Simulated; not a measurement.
# Rb2I6Pt, PBE: a self-consistent calculation at fixed positions

Program: an electronic-structure code (development build), plane waves with its own PAW datasets. The cell is a crystal's, with a point defect. It was generated, and needn't be a real material.

## Input

Lengths are in Å, energies in eV and positions fractional. Keys for the starting density, mixing and convergence are left out.

```yaml
crystal:
  lattice:
    - [0.040258, 5.723914, 5.66372]
    - [5.779421, 0.026742, 5.677236]
    - [5.817082, 5.775091, -0.010919]
  atoms:
    - { symbol: Rb, position: [0.278267, 0.205496, 0.256667] }
    - { symbol: Rb, position: [0.742567, 0.727778, 0.775556] }
    - { symbol: I, position: [0.238736, 0.202081, 0.764959] }
    - { symbol: I, position: [0.687759, 0.76082, 0.276381] }
    - { symbol: I, position: [0.800735, 0.221211, 0.240348] }
    - { symbol: Pt, position: [0.251507, 0.772175, 0.753426] }
    - { symbol: I, position: [0.2115, 0.756118, 0.255769] }
    - { symbol: I, position: [0.78951, 0.227639, 0.73342] }
    - { symbol: I, position: [0.999958, 0.94795, 0.025438] }
kpoints:
  mp_grid: { grid: [3, 3, 3], shift: [0.0, 0.5, 0.0] }
magnetization:
  spin_polarized: false
scf:
  occupations: { method: fermi_dirac, width: 0.1309 }
  lower_state_search: "off"
hamiltonian:
  pseudopotentials: { kind: paw }
  xc: pbe
basis:
  ecutwfc: 420
```

## Result

- Free energy: -64135.6396 eV per cell, -7126.1822 eV per atom (its zero depends on the PAW datasets)
- Energy extrapolated to zero smearing: -64135.5624 eV per cell
- Valence electrons: 138
- k-points at the start of the run: 14
- Spin: not polarised

Electrons near each atom are the smooth valence density's integral over a sphere (radii in Å: Rb 1.40, I 1.40, Pt 1.40). The spheres may overlap, only waves up to 11 Å⁻¹ are summed, and the values aren't ionic charges.

| Atom | Electrons |
|---|---|
| Rb 1 | 7.44 |
| Rb 2 | 7.43 |
| I 3 | 15.08 |
| I 4 | 15.08 |
| I 5 | 15.14 |
| Pt 6 | 16.75 |
| I 7 | 15.17 |
| I 8 | 15.08 |
| I 9 | 15.13 |

Long-wave Fourier components of the smooth valence density, as the integral over the cell of the density times exp(-iG·r), in electrons:

| h k l | d, Å | Re | Im |
|---|---|---|---|
| 0 0 1 | 6.654 | 13.6 | -1.15 |
| 1 1 1 | 6.637 | 20.3 | 4.03 |
| 0 1 0 | 6.597 | 28.2 | 6.77 |
| 1 0 0 | 6.576 | 20.4 | -2.76 |
| 0 1 1 | 5.778 | 27.5 | 2.05 |
| 1 0 1 | 5.736 | 30.2 | -2.15 |
| 1 1 0 | 5.676 | 30.9 | -10.2 |
| 1 1 2 | 4.098 | -2.67 | 1.63 |
| 1 2 1 | 4.050 | -2.10 | 6.89 |
| 1 0 -1 | 4.048 | -1.49 | -2.87 |
| 1 -1 0 | 4.043 | -2.59 | 1.20 |
| 0 1 -1 | 4.043 | -1.72 | 2.66 |
| 2 1 1 | 4.026 | 1.99 | -18.0 |
| 0 1 2 | 3.490 | -7.30 | -1.03 |

This state isn't known to be the ground state.
